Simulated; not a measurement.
# Ba2Mo2O8, PBE +U: a self-consistent calculation at fixed positions

Program: an electronic-structure code (development build), plane waves with its own PAW datasets. The cell is a slab in vacuum. It was generated, and needn't be a real material.

## Input

Lengths are in Å, energies in eV and positions fractional. Keys for the starting density, mixing and convergence are left out.

```yaml
crystal:
  lattice:
    - [5.605064, 0.0, 0.0]
    - [2.710389, -7.088982, 0.0]
    - [0.0, 0.0, 20.77588724]
  atoms:
    - { symbol: Ba, position: [0.84634, 0.792783, 0.40912814], spin: 0.0 }
    - { symbol: Ba, position: [0.946827, 0.547105, 0.59087187], spin: 0.0 }
    - { symbol: Mo, position: [0.25338, 0.965768, 0.53081802], spin: 2.0 }
    - { symbol: Mo, position: [0.549855, 0.378087, 0.46835908], spin: 2.0 }
    - { symbol: O, position: [0.021902, 0.16308, 0.56795949], spin: 0.0 }
    - { symbol: O, position: [0.691727, 0.546697, 0.48064796], spin: 0.0 }
    - { symbol: O, position: [0.341203, 0.012768, 0.45707335], spin: 0.0 }
    - { symbol: O, position: [0.284834, 0.46068, 0.42156381], spin: 0.0 }
    - { symbol: O, position: [0.775244, 0.175707, 0.43240181], spin: 0.0 }
    - { symbol: O, position: [0.098435, 0.801025, 0.520157], spin: 0.0 }
    - { symbol: O, position: [0.44613, 0.329369, 0.54572892], spin: 0.0 }
    - { symbol: O, position: [0.516354, 0.870133, 0.57730011], spin: 0.0 }
kpoints:
  mp_grid: { grid: [4, 3, 1], shift: [0.5, 0.5, 0.0] }
magnetization:
  spin_polarized: true
scf:
  occupations: { method: fermi_dirac }
hamiltonian:
  pseudopotentials: { kind: paw }
  xc: pbe
  hubbard:
    projectors: all-electron-ortho-atomic
    sites: [{ species: Mo, l: d, u_eff: 0.67 }]
efield:
  axis: 3
  dipole_correction: true
  amplitude: 0.028
basis:
  ecutwfc: 420
```

## Result

- Free energy: -26356.5172 eV per cell, -2196.3764 eV per atom (its zero depends on the PAW datasets)
- Energy extrapolated to zero smearing: -26356.5172 eV per cell
- Valence electrons: 96
- k-points at the start of the run: 6
- Spin: collinear, with every site's spin moment under 0.01 μB

Electrons near each atom are the smooth valence density's integral over a sphere (radii in Å: Ba 1.40, Mo 1.40, O 0.95). The spheres may overlap, only waves up to 11 Å⁻¹ are summed, and the values aren't ionic charges.

| Atom | Electrons |
|---|---|
| Ba 1 | 7.29 |
| Ba 2 | 7.30 |
| Mo 3 | 14.95 |
| Mo 4 | 14.67 |
| O 5 | 5.71 |
| O 6 | 5.78 |
| O 7 | 5.80 |
| O 8 | 5.79 |
| O 9 | 5.71 |
| O 10 | 5.76 |
| O 11 | 5.68 |
| O 12 | 5.81 |

Long-wave Fourier components of the smooth valence density, as its integral over the cell times exp(-iG·r), in electrons:

| h k l | d, Å | Re | Im |
|---|---|---|---|
| 0 0 1 | 20.776 | -88.4 | 0.05 |
| 0 0 2 | 10.388 | 67.9 | -0.11 |
| 0 1 0 | 7.089 | 1.21 | -2.17 |
| 0 0 3 | 6.925 | -41.2 | 0.17 |
| 0 1 1 | 6.709 | -3.00 | 5.18 |
| 0 1 -1 | 6.709 | -0.21 | 0.32 |
| 0 1 2 | 5.856 | 5.45 | -9.21 |
| 0 1 -2 | 5.856 | -0.53 | 1.30 |
| 1 0 0 | 5.235 | -6.85 | -4.78 |
| 0 0 4 | 5.194 | 15.7 | -0.21 |
| 1 1 0 | 5.189 | 6.81 | -3.85 |
| 1 0 1 | 5.077 | 12.0 | 8.65 |
| 1 0 -1 | 5.077 | 3.25 | 2.17 |
| 1 1 1 | 5.035 | 0.93 | 0.24 |

This state isn't known to be the ground state.
